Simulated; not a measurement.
# ZnSe, PBE: a self-consistent calculation at fixed positions

Program: an electronic-structure code (development build), plane waves with its own PAW datasets. The cell is a crystal's, with a point defect. It was generated, and needn't be a real material.

## Input

Lengths are in Å, energies in eV and positions fractional. Keys for the starting density, mixing and convergence are left out.

```yaml
crystal:
  lattice:
    - [0.030217, 2.923547, 2.821781]
    - [2.88953, 0.042221, 2.809777]
    - [2.898853, 2.920867, 0.032897]
  atoms:
    - { symbol: Zn, position: [0.015428, 0.985715, 0.96862] }
    - { symbol: Se, position: [0.235689, 0.160767, 0.273076] }
kpoints:
  mp_grid: { grid: [6, 6, 6], shift: [0.0, 0.5, 0.5] }
magnetization:
  spin_polarized: false
scf:
  occupations: { method: methfessel_paxton, width: 0.0719 }
  lower_state_search: "off"
hamiltonian:
  pseudopotentials: { kind: paw }
  xc: pbe
basis:
  ecutwfc: 420
```

## Result

- Free energy: -8789.3331 eV per cell, -4394.6666 eV per atom (its zero depends on the PAW datasets)
- Energy extrapolated to zero smearing: -8789.3331 eV per cell
- Valence electrons: 28
- k-points at the start of the run: 108
- Spin: not polarised

Electrons near each atom are the smooth valence density's integral over a sphere (radii in Å: Zn 1.40, Se 1.40). The spheres may overlap, only waves up to 11 Å⁻¹ are summed, and the values aren't ionic charges.

| Atom | Electrons |
|---|---|
| Zn 1 | 11.29 |
| Se 2 | 15.13 |

Long-wave Fourier components of the smooth valence density, as its integral over the cell times exp(-iG·r), in electrons:

| h k l | d, Å | Re | Im |
|---|---|---|---|
| 1 1 1 | 3.341 | 3.05 | 11.9 |
| 1 0 0 | 3.295 | 9.80 | -12.4 |
| 0 0 1 | 3.290 | 6.96 | -9.72 |
| 0 1 0 | 3.277 | 14.9 | -8.94 |
| 1 0 1 | 2.901 | -2.44 | 1.42 |
| 0 1 1 | 2.879 | -1.82 | -1.95 |
| 1 1 0 | 2.799 | -0.17 | -6.36 |
| 1 1 2 | 2.057 | 13.5 | 5.28 |
| 2 1 1 | 2.030 | 13.0 | 5.00 |
| 1 -1 0 | 2.030 | 13.4 | -4.76 |
| 1 2 1 | 2.014 | 9.99 | 8.59 |
| 1 0 -1 | 2.000 | 13.7 | -0.08 |
| 0 1 -1 | 1.999 | 12.3 | 4.30 |
| 2 1 2 | 1.758 | 8.36 | -4.45 |

This state isn't known to be the ground state.
